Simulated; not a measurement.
# EuIr2As2, a composed functional: a self-consistent calculation at fixed positions

Program: an electronic-structure code (development build), plane waves with its own PAW datasets. The cell is a known structure type with other elements put in, then strained and with its atoms displaced. It was generated, and needn't be a real material.

## Input

Lengths are in Å, energies in eV and positions fractional. Keys for the starting density, mixing and convergence are left out.

```yaml
crystal:
  lattice:
    - [-2.783738, 2.768161, -0.094612]
    - [0.066476, 2.627812, 6.071553]
    - [2.853364, 2.8385, -0.065443]
  atoms:
    - { symbol: Eu, position: [0.011567, 0.995315, 0.015651], spin: -7.0 }
    - { symbol: Ir, position: [0.740596, 0.507342, 0.25711], spin: 1.0 }
    - { symbol: Ir, position: [0.24706, 0.506895, 0.755066], spin: 1.0 }
    - { symbol: As, position: [0.622154, 0.719257, 0.658782] }
    - { symbol: As, position: [0.385477, 0.272023, 0.366424] }
kpoints:
  mp_grid: { grid: [3, 2, 3], shift: [0, 0, 0] }
magnetization:
  spin_polarized: true
scf:
  occupations: { method: fermi_dirac }
hamiltonian:
  pseudopotentials: { kind: paw }
  xc:
    exchange: pbe
    correlation: pbe
    exx: { coeff: 0.292, omega: 0.31 }
basis:
  ecutwfc: 420
```

## Result

The hybrid ran on the mesh above. Its free energy and density were then corrected to a 5×3×5 mesh, by adding the change that a PBE run showed between the two meshes.

- Free energy: -42361.9578 eV per cell, -8472.3916 eV per atom (its zero depends on the PAW datasets)
- Valence electrons: 81
- k-points at the start of the run: 10
- Spin: collinear
- Total spin moment of the cell: about -7.1 μB

Electrons near each atom are the smooth valence density's integral over a sphere (radii in Å: Eu 1.40, Ir 1.40, As 1.40). The spheres may overlap, only waves up to 11 Å⁻¹ are summed, and the values aren't ionic charges. The spin moments are the program's own, from other spheres that don't overlap.

| Atom | Electrons | Spin moment, μB |
|---|---|---|
| Eu 1 | 14.85 | -6.95 |
| Ir 2 | 16.37 | 0.01 |
| Ir 3 | 16.38 | 0.01 |
| As 4 | 14.79 | 0.01 |
| As 5 | 14.53 | 0.01 |

Long-wave Fourier components of the smooth valence density, as its integral over the cell times exp(-iG·r), in electrons:

| h k l | d, Å | Re | Im |
|---|---|---|---|
| 0 1 0 | 6.144 | -19.7 | 1.64 |
| 0 0 1 | 3.861 | -2.43 | -0.05 |
| 1 0 0 | 3.790 | -5.77 | -0.47 |
| 0 1 1 | 3.787 | -3.87 | 0.00 |
| 1 1 0 | 3.686 | -0.49 | -0.54 |
| 0 2 0 | 3.072 | 10.9 | -2.30 |
| 0 1 -1 | 2.919 | 26.9 | 3.06 |
| 1 -1 0 | 2.903 | 25.3 | -1.72 |
| 0 2 1 | 2.824 | 25.0 | -0.73 |
| 1 0 -1 | 2.818 | 9.50 | -0.16 |
| 1 1 1 | 2.799 | 9.57 | -1.92 |
| 1 2 0 | 2.767 | 26.0 | 0.43 |
| 1 0 1 | 2.604 | 23.9 | -1.28 |
| 1 -1 -1 | 2.572 | 25.3 | 2.01 |

This state isn't known to be the ground state.
